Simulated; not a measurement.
# Ba2CuBrO2, a composed functional: a self-consistent calculation at fixed positions

Program: an electronic-structure code (development build), plane waves with its own PAW datasets. The cell is strained, with displaced atoms. It was generated, and needn't be a real material.

## Input

Lengths are in Å, energies in eV and positions fractional. Keys for the starting density, mixing and convergence are left out.

```yaml
crystal:
  lattice:
    - [4.195016, 0.055096, -0.005846]
    - [-2.049794, 3.678882, 0.012038]
    - [-2.094993, 1.232037, 9.77073]
  atoms:
    - { symbol: Ba, position: [0.750745, 0.257159, 0.246447] }
    - { symbol: Ba, position: [0.254986, 0.765745, 0.757234] }
    - { symbol: Cu, position: [0.50311, 0.49572, 0.501907], spin: 1.0 }
    - { symbol: Br, position: [0.999557, 0.001962, 0.997407] }
    - { symbol: O, position: [0.424682, 0.550073, 0.311566] }
    - { symbol: O, position: [0.560248, 0.446885, 0.679934] }
kpoints:
  mp_grid: { grid: [3, 3, 1], shift: [0, 0, 0] }
magnetization:
  spin_polarized: true
scf:
  occupations: { method: methfessel_paxton, width: 0.1 }
hamiltonian:
  pseudopotentials: { kind: paw }
  xc:
    exchange: pbe
    correlation: pbe
    exx: { coeff: 0.151, omega: 0.173 }
basis:
  ecutwfc: 420
```

## Result

The hybrid ran on the mesh above. Its free energy and density were then corrected to a 5×5×2 mesh, by adding the change that a PBE run showed between the two meshes.

- Free energy: -22455.9085 eV per cell, -3742.6514 eV per atom (its zero depends on the PAW datasets)
- Valence electrons: 58
- k-points at the start of the run: 5
- Spin: collinear, with every site's spin moment under 0.01 μB

Electrons near each atom are the smooth valence density's integral over a sphere (radii in Å: Ba 1.40, Cu 1.40, Br 1.40, O 0.95). The spheres may overlap, only waves up to 11 Å⁻¹ are summed, and the values aren't ionic charges.

| Atom | Electrons |
|---|---|
| Ba 1 | 7.42 |
| Ba 2 | 7.40 |
| Cu 3 | 19.26 |
| Br 4 | 6.15 |
| O 5 | 5.68 |
| O 6 | 5.73 |

Long-wave Fourier components of the smooth valence density, as its integral over the cell times exp(-iG·r), in electrons:

| h k l | d, Å | Re | Im |
|---|---|---|---|
| 0 0 1 | 9.765 | -16.1 | 0.18 |
| 0 0 2 | 4.882 | 1.84 | -0.34 |
| 0 1 0 | 3.674 | -21.3 | -0.59 |
| 1 0 0 | 3.662 | -21.3 | -0.12 |
| 0 1 1 | 3.596 | 17.1 | 1.27 |
| 1 -1 -1 | 3.585 | -21.5 | 0.40 |
| 1 0 -1 | 3.579 | 17.8 | 0.03 |
| 1 -1 0 | 3.501 | 17.6 | -0.85 |
| 0 1 -1 | 3.300 | 27.5 | -0.01 |
| 1 0 1 | 3.296 | 26.5 | -0.65 |
| 0 0 3 | 3.255 | -3.45 | 1.49 |
| 1 -1 -2 | 3.244 | 26.3 | 0.19 |
| 0 1 2 | 3.139 | -8.52 | 0.34 |
| 1 0 -2 | 3.123 | -9.11 | -0.18 |

This state isn't known to be the ground state.
